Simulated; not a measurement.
# Re4Se8Ga, PBE: a self-consistent calculation at fixed positions

Program: an electronic-structure code (development build), plane waves with its own PAW datasets. The cell is a known structure type with other elements put in, then strained and with its atoms displaced. It was generated, and needn't be a real material.

## Input

Lengths are in Å, energies in eV and positions fractional. Keys for the starting density, mixing and convergence are left out.

```yaml
crystal:
  lattice:
    - [-0.090253, 4.833804, 5.009943]
    - [4.858503, -0.063302, 4.982993]
    - [4.935913, 4.884264, -0.140712]
  atoms:
    - { symbol: Re, position: [0.401851, 0.388178, 0.408275] }
    - { symbol: Re, position: [0.791647, 0.405701, 0.407414] }
    - { symbol: Re, position: [0.374488, 0.403646, 0.787938] }
    - { symbol: Re, position: [0.390828, 0.797472, 0.39295] }
    - { symbol: Se, position: [0.623775, 0.598983, 0.628029] }
    - { symbol: Se, position: [0.102282, 0.635387, 0.600755] }
    - { symbol: Se, position: [0.68197, 0.589829, 0.08624] }
    - { symbol: Se, position: [0.67167, 0.044928, 0.64762] }
    - { symbol: Se, position: [0.125728, 0.195221, 0.135943] }
    - { symbol: Se, position: [0.583326, 0.142518, 0.156546] }
    - { symbol: Se, position: [0.116023, 0.159138, 0.606873] }
    - { symbol: Se, position: [0.167951, 0.553218, 0.142425] }
    - { symbol: Ga, position: [0.994284, 0.032959, 0.974302] }
kpoints:
  mp_grid: { grid: [3, 3, 3], shift: [0.5, 0.5, 0.5] }
magnetization:
  spin_polarized: false
scf:
  occupations: { method: fermi_dirac }
  lower_state_search: "off"
hamiltonian:
  pseudopotentials: { kind: paw }
  xc: pbe
basis:
  ecutwfc: 420
```

## Result

- Free energy: -91004.8701 eV per cell, -7000.3746 eV per atom (its zero depends on the PAW datasets)
- Energy extrapolated to zero smearing: -91004.7414 eV per cell
- Valence electrons: 201
- k-points at the start of the run: 14
- Spin: not polarised

Electrons near each atom are the smooth valence density's integral over a sphere (radii in Å: Re 1.40, Se 1.40, Ga 1.40). The spheres may overlap, only waves up to 11 Å⁻¹ are summed, and the values aren't ionic charges.

| Atom | Electrons |
|---|---|
| Re 1 | 14.15 |
| Re 2 | 14.48 |
| Re 3 | 14.18 |
| Re 4 | 13.93 |
| Se 5 | 16.17 |
| Se 6 | 15.80 |
| Se 7 | 15.36 |
| Se 8 | 15.10 |
| Se 9 | 15.33 |
| Se 10 | 15.20 |
| Se 11 | 15.35 |
| Se 12 | 15.19 |
| Ga 13 | 12.33 |

Long-wave Fourier components of the smooth valence density, as its integral over the cell times exp(-iG·r), in electrons:

| h k l | d, Å | Re | Im |
|---|---|---|---|
| 0 0 1 | 5.834 | -19.3 | -9.66 |
| 1 0 0 | 5.757 | -10.2 | -9.48 |
| 0 1 0 | 5.717 | -26.6 | -21.7 |
| 1 1 1 | 5.621 | -17.4 | 10.5 |
| 1 1 0 | 5.064 | 8.46 | 0.24 |
| 0 1 1 | 4.940 | 5.96 | -0.94 |
| 1 0 1 | 4.890 | 10.1 | 4.71 |
| 1 0 -1 | 3.597 | 16.7 | -2.49 |
| 0 1 -1 | 3.558 | 16.8 | -14.4 |
| 1 -1 0 | 3.481 | 17.1 | 11.7 |
| 1 2 1 | 3.478 | 21.0 | -7.99 |
| 2 1 1 | 3.478 | 14.6 | -5.39 |
| 1 1 2 | 3.470 | 16.8 | 0.88 |
| 1 1 -1 | 3.084 | 6.96 | 0.65 |

This state isn't known to be the ground state.
